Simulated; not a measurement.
# YbCuGa3, PBE: a self-consistent calculation at fixed positions

Program: an electronic-structure code (development build), plane waves with its own PAW datasets. The cell is a known structure type with other elements put in, then strained and with its atoms displaced. It was generated, and needn't be a real material.

## Input

Lengths are in Å, energies in eV and positions fractional. Keys for the starting density, mixing and convergence are left out.

```yaml
crystal:
  lattice:
    - [-0.008304, 4.113867, -0.001799]
    - [4.111373, -0.008304, -0.019764]
    - [2.07616, 2.055023, -5.12275]
  atoms:
    - { symbol: Yb, position: [0.15836, 0.142265, 0.706934] }
    - { symbol: Cu, position: [0.514801, 0.511791, 0.953007] }
    - { symbol: Ga, position: [0.895368, 0.411983, 0.19751] }
    - { symbol: Ga, position: [0.399921, 0.896276, 0.201446] }
    - { symbol: Ga, position: [0.747881, 0.753641, 0.502469] }
kpoints:
  mp_grid: { grid: [5, 5, 4], shift: [0.0, 0.0, 0.0] }
magnetization:
  spin_polarized: false
scf:
  occupations: { method: fermi_dirac }
  lower_state_search: "off"
hamiltonian:
  pseudopotentials: { kind: paw }
  xc: pbe
basis:
  ecutwfc: 420
```

## Result

- Free energy: -31771.1783 eV per cell, -6354.2357 eV per atom (its zero depends on the PAW datasets)
- Energy extrapolated to zero smearing: -31771.1080 eV per cell
- Valence electrons: 82
- k-points at the start of the run: 51
- Spin: not polarised

Electrons near each atom are the smooth valence density's integral over a sphere (radii in Å: Yb 1.40, Cu 1.40, Ga 1.40). The spheres may overlap, only waves up to 11 Å⁻¹ are summed, and the values aren't ionic charges.

| Atom | Electrons |
|---|---|
| Yb 1 | 22.08 |
| Cu 2 | 18.87 |
| Ga 3 | 12.25 |
| Ga 4 | 12.25 |
| Ga 5 | 12.35 |

Long-wave Fourier components of the smooth valence density, as its integral over the cell times exp(-iG·r), in electrons:

| h k l | d, Å | Re | Im |
|---|---|---|---|
| 0 0 1 | 5.112 | 6.72 | 3.67 |
| 0 1 1 | 3.827 | -4.73 | 1.93 |
| 1 0 1 | 3.818 | -3.09 | 0.89 |
| 1 0 0 | 3.815 | -6.16 | -3.62 |
| 0 1 0 | 3.802 | -4.68 | -2.21 |
| 1 -1 0 | 2.914 | 21.4 | -2.31 |
| 1 1 1 | 2.902 | 21.3 | 0.99 |
| 0 1 2 | 2.636 | -25.2 | 6.77 |
| 1 0 2 | 2.626 | -24.7 | 8.34 |
| 1 0 -1 | 2.623 | -26.7 | -7.79 |
| 0 1 -1 | 2.611 | -27.5 | -9.71 |
| 0 0 2 | 2.556 | -6.55 | -10.2 |
| 1 -1 -1 | 2.538 | -5.34 | -34.0 |
| 1 1 2 | 2.532 | -4.30 | 35.7 |

This state isn't known to be the ground state.
